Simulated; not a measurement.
# Fe6P3, a composed functional: a self-consistent calculation at fixed positions

Program: an electronic-structure code (development build), plane waves with its own PAW datasets. The cell matches entry 9012615 of the Crystallography Open Database, at 1.042 times its volume per atom.

## Input

Lengths are in Å, energies in eV and positions fractional. Keys for the starting density, mixing and convergence are left out.

```yaml
crystal:
  lattice:
    - [5.94859268, 0.0, 0.0]
    - [-2.97429634, 5.15163535, 0.0]
    - [0.0, 0.0, 3.50549309]
  atoms:
    - { symbol: Fe, position: [0.255, 0.0, 0.0] }
    - { symbol: Fe, position: [0.745, 0.745, 0.0] }
    - { symbol: Fe, position: [0.0, 0.255, 0.0] }
    - { symbol: Fe, position: [0.596, 0.0, 0.5] }
    - { symbol: Fe, position: [0.404, 0.404, 0.5] }
    - { symbol: Fe, position: [0.0, 0.596, 0.5] }
    - { symbol: P, position: [0.33333, 0.66667, 0.0] }
    - { symbol: P, position: [0.66667, 0.33333, 0.0] }
    - { symbol: P, position: [0.0, 0.0, 0.5] }
kpoints:
  mp_grid: { grid: [4, 4, 5], shift: [0.0, 0.0, 0.0] }
magnetization:
  spin_polarized: false
scf:
  occupations: { method: gaussian, width: 0.1807 }
  lower_state_search: "off"
hamiltonian:
  pseudopotentials: { kind: paw }
  xc:
    exchange: { pbe: { weight: 1.0, kappa: 1.151, mu: 0.1766 } }
    correlation: lda
basis:
  ecutwfc: 420
```

## Result

- Free energy: -29261.3508 eV per cell, -3251.2612 eV per atom (its zero depends on the PAW datasets)
- Energy extrapolated to zero smearing: -29261.2238 eV per cell
- Valence electrons: 111
- k-points at the start of the run: 12
- Spin: not polarised

Electrons near each atom are the smooth valence density's integral over a sphere (radii in Å: Fe 1.40, P 1.39). The spheres may overlap, only waves up to 11 Å⁻¹ are summed, and the values aren't ionic charges.

| Atom | Electrons |
|---|---|
| Fe 1 | 16.30 |
| Fe 2 | 16.30 |
| Fe 3 | 16.30 |
| Fe 4 | 15.79 |
| Fe 5 | 15.79 |
| Fe 6 | 15.79 |
| P 7 | 5.13 |
| P 8 | 5.13 |
| P 9 | 5.35 |

Long-wave Fourier components of the smooth valence density, as its integral over the cell times exp(-iG·r), in electrons:

| h k l | d, Å | Re | Im |
|---|---|---|---|
| 0 1 0 | 5.152 | 4.12 | 0.00 |
| 1 0 0 | 5.152 | 4.12 | 0.00 |
| 1 -1 0 | 5.152 | 4.12 | 0.00 |
| 0 0 1 | 3.506 | 2.46 | 0.00 |
| 1 1 0 | 2.974 | -21.7 | 0.04 |
| 1 -2 0 | 2.974 | -21.7 | 0.04 |
| 2 -1 0 | 2.974 | -21.7 | -0.04 |
| 0 1 1 | 2.898 | 14.5 | 0.00 |
| 0 1 -1 | 2.898 | 14.5 | 0.00 |
| 1 0 1 | 2.898 | 14.5 | 0.00 |
| 1 0 -1 | 2.898 | 14.5 | 0.00 |
| 1 -1 1 | 2.898 | 14.5 | 0.00 |
| 1 -1 -1 | 2.898 | 14.5 | 0.00 |
| 0 2 0 | 2.576 | 7.42 | 0.00 |

This state isn't known to be the ground state.
